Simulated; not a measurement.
# Ta2O6Li2, BLYP: a self-consistent calculation at fixed positions

Program: an electronic-structure code (development build), plane waves with its own PAW datasets. The cell is strained, with displaced atoms. It was generated, and needn't be a real material.

## Input

Lengths are in Å, energies in eV and positions fractional. Keys for the starting density, mixing and convergence are left out.

```yaml
crystal:
  lattice:
    - [5.137175, 0.081891, -0.032114]
    - [-2.497668, 4.450891, 0.065289]
    - [-2.573575, 1.507008, 4.616186]
  atoms:
    - { symbol: Ta, position: [0.994692, 0.995989, 0.007398] }
    - { symbol: Ta, position: [0.500269, 0.502477, 0.509742] }
    - { symbol: O, position: [0.103124, 0.273416, 0.206209] }
    - { symbol: O, position: [0.73715, 0.647527, 0.209661] }
    - { symbol: O, position: [0.337946, 0.882821, 0.197902] }
    - { symbol: O, position: [0.244576, 0.378789, 0.725677] }
    - { symbol: O, position: [0.879592, 0.770956, 0.719486] }
    - { symbol: O, position: [0.625773, 0.136299, 0.704707] }
    - { symbol: Li, position: [0.276888, 0.736831, 0.841941] }
    - { symbol: Li, position: [0.785256, 0.218377, 0.33456] }
kpoints:
  mp_grid: { grid: [4, 4, 4], shift: [0.5, 0.0, 0.0] }
magnetization:
  spin_polarized: false
scf:
  occupations: { method: fermi_dirac }
  lower_state_search: "off"
hamiltonian:
  pseudopotentials: { kind: paw }
  xc: blyp
basis:
  ecutwfc: 420
```

## Result

- Free energy: -23751.4535 eV per cell, -2375.1454 eV per atom (its zero depends on the PAW datasets)
- Energy extrapolated to zero smearing: -23751.4535 eV per cell
- Valence electrons: 68
- k-points at the start of the run: 32
- Spin: not polarised

Electrons near each atom are the smooth valence density's integral over a sphere (radii in Å: Ta 1.40, O 0.95, Li 1.40). The spheres may overlap, only waves up to 11 Å⁻¹ are summed, and the values aren't ionic charges.

| Atom | Electrons |
|---|---|
| Ta 1 | 12.36 |
| Ta 2 | 11.79 |
| O 3 | 5.80 |
| O 4 | 5.84 |
| O 5 | 5.90 |
| O 6 | 5.82 |
| O 7 | 5.80 |
| O 8 | 5.85 |
| Li 9 | 3.34 |
| Li 10 | 3.24 |

Long-wave Fourier components of the smooth valence density, as its integral over the cell times exp(-iG·r), in electrons:

| h k l | d, Å | Re | Im |
|---|---|---|---|
| 0 0 1 | 4.583 | 1.32 | 0.36 |
| 1 0 0 | 4.294 | 1.51 | -0.03 |
| 0 1 0 | 4.240 | 0.56 | 0.54 |
| 1 -1 -1 | 4.215 | -0.15 | -0.52 |
| 0 1 1 | 3.798 | 16.4 | 2.61 |
| 1 0 -1 | 3.777 | 16.4 | -1.55 |
| 1 -1 0 | 3.668 | 15.7 | 2.05 |
| 1 -1 -2 | 2.737 | 10.2 | 3.48 |
| 1 0 1 | 2.736 | 11.1 | -5.01 |
| 0 1 -1 | 2.700 | 10.0 | 3.91 |
| 1 1 0 | 2.622 | 4.03 | 0.71 |
| 2 -1 -1 | 2.567 | 0.04 | 1.10 |
| 1 -2 -1 | 2.550 | 4.00 | 0.75 |
| 0 1 2 | 2.368 | 0.28 | -0.44 |

This state isn't known to be the ground state.
